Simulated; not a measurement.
# Na2Au4, r2SCAN with spin-orbit coupling: a self-consistent calculation at fixed positions

Program: an electronic-structure code (development build), plane waves with its own PAW datasets. The cell is strained, with displaced atoms. It was generated, and needn't be a real material.

## Input

Lengths are in Å, energies in eV and positions fractional. Keys for the starting density, mixing and convergence are left out.

```yaml
crystal:
  lattice:
    - [0.077994, 3.853283, 3.914075]
    - [3.88858, 0.038533, 3.953537]
    - [3.838162, 3.842326, 0.088951]
  atoms:
    - { symbol: Na, position: [0.949713, 0.045253, 0.991704] }
    - { symbol: Na, position: [0.254995, 0.243376, 0.228263] }
    - { symbol: Au, position: [0.644045, 0.63895, 0.630574] }
    - { symbol: Au, position: [0.11996, 0.642244, 0.588895] }
    - { symbol: Au, position: [0.616943, 0.604286, 0.125841] }
    - { symbol: Au, position: [0.611591, 0.128833, 0.605492] }
kpoints:
  mp_grid: { grid: [4, 4, 4], shift: [0.5, 0.0, 0.0] }
magnetization:
  noncollinear: true
  spin_orbit: true
scf:
  occupations: { method: fermi_dirac, width: 0.0306 }
hamiltonian:
  pseudopotentials: { kind: paw_fr }
  xc: r2scan
basis:
  ecutwfc: 500
```

## Result

- Free energy: -55532.6329 eV per cell, -9255.4388 eV per atom (its zero depends on the PAW datasets)
- Energy extrapolated to zero smearing: -55532.6307 eV per cell
- Valence electrons: 94
- k-points at the start of the run: 32
- Spin: spinor wavefunctions, with every site's spin moment under 0.01 μB

Electrons near each atom are the smooth valence density's integral over a sphere (radii in Å: Na 1.40, Au 1.40). The spheres may overlap, only waves up to 11 Å⁻¹ are summed, and the values aren't ionic charges.

| Atom | Electrons |
|---|---|
| Na 1 | 8.35 |
| Na 2 | 8.31 |
| Au 3 | 18.09 |
| Au 4 | 18.08 |
| Au 5 | 18.08 |
| Au 6 | 18.05 |

Long-wave Fourier components of the smooth valence density, as its integral over the cell times exp(-iG·r), in electrons:

| h k l | d, Å | Re | Im |
|---|---|---|---|
| 1 1 1 | 4.521 | -6.86 | -21.2 |
| 0 1 0 | 4.461 | -13.2 | 11.9 |
| 1 0 0 | 4.401 | -14.0 | 16.1 |
| 0 0 1 | 4.385 | -15.7 | 10.4 |
| 1 1 0 | 3.888 | -0.11 | 0.63 |
| 1 0 1 | 3.828 | -3.93 | 1.83 |
| 0 1 1 | 3.823 | -3.26 | -2.95 |
| 1 2 1 | 2.772 | 12.7 | 5.45 |
| 2 1 1 | 2.745 | 12.4 | 10.3 |
| 1 1 2 | 2.714 | 11.7 | 10.9 |
| 0 1 -1 | 2.711 | 11.9 | -6.63 |
| 1 -1 0 | 2.696 | 11.6 | -0.67 |
| 1 0 -1 | 2.682 | 12.5 | 0.77 |
| 2 2 1 | 2.369 | 16.2 | -20.6 |

This state isn't known to be the ground state.
